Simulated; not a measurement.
# O8Re6As2, r2SCAN: a self-consistent calculation at fixed positions

Program: an electronic-structure code (development build), plane waves with its own PAW datasets. The cell is a known structure type with other elements put in, at an estimated volume. It was generated, and needn't be a real material.

## Input

Lengths are in Å, energies in eV and positions fractional. Keys for the starting density, mixing and convergence are left out.

```yaml
crystal:
  lattice:
    - [5.77365418, 0.0, 0.0]
    - [0.0, 5.77365418, 0.0]
    - [0.0, 0.0, 5.77365418]
  atoms:
    - { symbol: O, position: [0.35, 0.35, 0.35] }
    - { symbol: O, position: [0.85, 0.15, 0.15] }
    - { symbol: O, position: [0.65, 0.65, 0.35] }
    - { symbol: O, position: [0.15, 0.85, 0.15] }
    - { symbol: O, position: [0.35, 0.65, 0.65] }
    - { symbol: O, position: [0.85, 0.85, 0.85] }
    - { symbol: O, position: [0.65, 0.35, 0.65] }
    - { symbol: O, position: [0.15, 0.15, 0.85] }
    - { symbol: Re, position: [0.5, 0.25, 0.0] }
    - { symbol: Re, position: [0.75, 0.0, 0.5] }
    - { symbol: Re, position: [0.5, 0.75, 0.0] }
    - { symbol: Re, position: [0.25, 0.0, 0.5] }
    - { symbol: Re, position: [0.0, 0.5, 0.25] }
    - { symbol: Re, position: [0.0, 0.5, 0.75] }
    - { symbol: As, position: [0.0, 0.0, 0.0] }
    - { symbol: As, position: [0.5, 0.5, 0.5] }
kpoints:
  mp_grid: { grid: [3, 3, 3], shift: [0.0, 0.0, 0.0] }
magnetization:
  spin_polarized: false
scf:
  occupations: { method: fermi_dirac }
  lower_state_search: "off"
hamiltonian:
  pseudopotentials: { kind: paw }
  xc: r2scan
basis:
  ecutwfc: 500
```

## Result

- Free energy: -79521.0209 eV per cell, -4970.0638 eV per atom (its zero depends on the PAW datasets)
- Energy extrapolated to zero smearing: -79520.7717 eV per cell
- Valence electrons: 168
- k-points at the start of the run: 4
- Spin: not polarised

Electrons near each atom are the smooth valence density's integral over a sphere (radii in Å: O 0.95, Re 1.40, As 1.40). The spheres may overlap, only waves up to 11 Å⁻¹ are summed, and the values aren't ionic charges.

| Atom | Electrons |
|---|---|
| O 1 | 6.14 |
| O 2 | 6.14 |
| O 3 | 6.14 |
| O 4 | 6.14 |
| O 5 | 6.14 |
| O 6 | 6.14 |
| O 7 | 6.14 |
| O 8 | 6.14 |
| Re 9 | 13.38 |
| Re 10 | 13.38 |
| Re 11 | 13.38 |
| Re 12 | 13.38 |
| Re 13 | 13.38 |
| Re 14 | 13.38 |
| As 15 | 20.42 |
| As 16 | 20.42 |

Long-wave Fourier components of the smooth valence density, as its integral over the cell times exp(-iG·r), in electrons:

| h k l | d, Å | Re | Im |
|---|---|---|---|
| 0 1 1 | 4.083 | 15.7 | 0.00 |
| 0 1 -1 | 4.083 | 15.7 | 0.00 |
| 1 0 1 | 4.083 | 15.7 | 0.00 |
| 1 0 -1 | 4.083 | 15.7 | 0.00 |
| 1 1 0 | 4.083 | 15.7 | 0.00 |
| 1 -1 0 | 4.083 | 15.7 | 0.00 |
| 0 0 2 | 2.887 | 25.2 | 0.00 |
| 0 2 0 | 2.887 | 25.2 | 0.00 |
| 2 0 0 | 2.887 | 25.2 | 0.00 |
| 0 1 2 | 2.582 | 27.3 | 0.00 |
| 0 1 -2 | 2.582 | 27.3 | 0.00 |
| 0 2 1 | 2.582 | -27.3 | 0.00 |
| 0 2 -1 | 2.582 | -27.3 | 0.00 |
| 1 0 2 | 2.582 | -27.3 | 0.00 |

This state isn't known to be the ground state.
